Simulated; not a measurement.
# Sr2Ag2Sn2, a composed functional: a self-consistent calculation at fixed positions

Program: an electronic-structure code (development build), plane waves with its own PAW datasets. The cell is a known structure type with other elements put in, then strained and with its atoms displaced. It was generated, and needn't be a real material.

## Input

Lengths are in Å, energies in eV and positions fractional. Keys for the starting density, mixing and convergence are left out.

```yaml
crystal:
  lattice:
    - [4.80726, -0.032867, 0.035705]
    - [-2.432093, 4.105981, -0.025998]
    - [0.062095, -0.016358, 8.354453]
  atoms:
    - { symbol: Sr, position: [0.02209, 0.991679, 0.009531] }
    - { symbol: Sr, position: [0.022479, 0.028091, 0.492074] }
    - { symbol: Ag, position: [0.348623, 0.671554, 0.252293] }
    - { symbol: Ag, position: [0.663742, 0.337696, 0.784128] }
    - { symbol: Sn, position: [0.342245, 0.692092, 0.770117] }
    - { symbol: Sn, position: [0.687698, 0.364407, 0.254653] }
kpoints:
  mp_grid: { grid: [5, 5, 2], shift: [0.0, 0.5, 0.5] }
magnetization:
  spin_polarized: false
scf:
  occupations: { method: fermi_dirac }
  lower_state_search: "off"
hamiltonian:
  pseudopotentials: { kind: paw }
  xc:
    exchange: { pbe: { weight: 1.0, kappa: 0.95, mu: 0.2465 } }
    correlation: pbe
basis:
  ecutwfc: 420
```

## Result

- Free energy: -34455.8896 eV per cell, -5742.6483 eV per atom (its zero depends on the PAW datasets)
- Energy extrapolated to zero smearing: -34455.8173 eV per cell
- Valence electrons: 86
- k-points at the start of the run: 25
- Spin: not polarised

Electrons near each atom are the smooth valence density's integral over a sphere (radii in Å: Sr 1.40, Ag 1.40, Sn 1.40). The spheres may overlap, only waves up to 11 Å⁻¹ are summed, and the values aren't ionic charges.

| Atom | Electrons |
|---|---|
| Sr 1 | 8.07 |
| Sr 2 | 8.02 |
| Ag 3 | 18.15 |
| Ag 4 | 18.14 |
| Sn 5 | 12.33 |
| Sn 6 | 12.37 |

Long-wave Fourier components of the smooth valence density, as its integral over the cell times exp(-iG·r), in electrons:

| h k l | d, Å | Re | Im |
|---|---|---|---|
| 0 0 1 | 8.354 | 4.82 | -1.47 |
| 0 0 2 | 4.177 | -36.8 | 9.85 |
| 1 -1 0 | 4.169 | -11.9 | -1.76 |
| 1 0 0 | 4.119 | -13.7 | -0.20 |
| 0 1 0 | 4.089 | -13.1 | 1.52 |
| 1 -1 1 | 3.752 | 7.06 | -5.05 |
| 1 0 1 | 3.710 | -9.00 | 0.46 |
| 1 -1 -1 | 3.708 | -11.0 | -0.92 |
| 1 0 -1 | 3.679 | 5.02 | 2.59 |
| 0 1 -1 | 3.678 | -10.1 | -1.90 |
| 0 1 1 | 3.667 | 6.84 | 1.59 |
| 1 -1 2 | 2.973 | 30.9 | -4.95 |
| 1 0 2 | 2.949 | 26.4 | -5.97 |
| 1 -1 -2 | 2.929 | 24.6 | 3.10 |

This state isn't known to be the ground state.
